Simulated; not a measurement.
# CeB6, PBE: a self-consistent calculation at fixed positions

Program: an electronic-structure code (development build), plane waves with its own PAW datasets. The cell is a slab in vacuum. It was generated, and needn't be a real material.

## Input

Lengths are in Å, energies in eV and positions fractional. Keys for the starting density, mixing and convergence are left out.

```yaml
crystal:
  lattice:
    - [4.181404, 0.0, 0.0]
    - [-0.125899, 4.114068, 0.0]
    - [0.0, 0.0, 15.526261]
  atoms:
    - { symbol: Ce, position: [0.491145, 0.509322, 0.017813] }
    - { symbol: B, position: [0.37779, 0.057238, 0.15849] }
    - { symbol: B, position: [0.788232, 0.026352, 0.147645] }
    - { symbol: B, position: [0.045191, 0.310716, 0.151767] }
    - { symbol: B, position: [0.004827, 0.720103, 0.156778] }
    - { symbol: B, position: [0.041044, 0.051701, 0.235523] }
    - { symbol: B, position: [0.974989, 0.980881, 0.072511] }
kpoints:
  mp_grid: { grid: [4, 5, 1], shift: [0.0, 0.0, 0.0] }
magnetization:
  spin_polarized: false
scf:
  occupations: { method: fermi_dirac }
  lower_state_search: "off"
hamiltonian:
  pseudopotentials: { kind: paw }
  xc: pbe
basis:
  ecutwfc: 420
```

## Result

- Free energy: -7505.9782 eV per cell, -1072.2826 eV per atom (its zero depends on the PAW datasets)
- Energy extrapolated to zero smearing: -7505.7679 eV per cell
- Valence electrons: 30
- k-points at the start of the run: 11
- Spin: not polarised

Electrons near each atom are the smooth valence density's integral over a sphere (radii in Å: Ce 1.40, B 1.15). The spheres may overlap, only waves up to 11 Å⁻¹ are summed, and the values aren't ionic charges.

| Atom | Electrons |
|---|---|
| Ce 1 | 9.23 |
| B 2 | 3.00 |
| B 3 | 4.25 |
| B 4 | 3.68 |
| B 5 | 3.45 |
| B 6 | 2.96 |
| B 7 | 3.40 |

Long-wave Fourier components of the smooth valence density, as the integral over the cell of the density times exp(-iG·r), in electrons:

| h k l | d, Å | Re | Im |
|---|---|---|---|
| 0 0 1 | 15.526 | 20.9 | -15.2 |
| 0 0 2 | 7.763 | 5.10 | -15.0 |
| 0 0 3 | 5.175 | -1.23 | -5.27 |
| 1 0 0 | 4.179 | 0.14 | -0.60 |
| 0 1 0 | 4.114 | -0.13 | -0.87 |
| 1 0 1 | 4.036 | -3.35 | -4.30 |
| 1 0 -1 | 4.036 | -2.36 | 4.19 |
| 0 1 1 | 3.977 | -4.09 | -3.98 |
| 0 1 -1 | 3.977 | -1.82 | 3.90 |
| 0 0 4 | 3.882 | 1.49 | 0.90 |
| 1 0 2 | 3.680 | -7.13 | -2.43 |
| 1 0 -2 | 3.680 | -7.33 | 3.36 |
| 0 1 2 | 3.635 | -7.73 | -1.41 |
| 0 1 -2 | 3.635 | -6.27 | 3.77 |

This state isn't known to be the ground state. Spin polarisation was switched off, and a magnetic state may lie much lower.
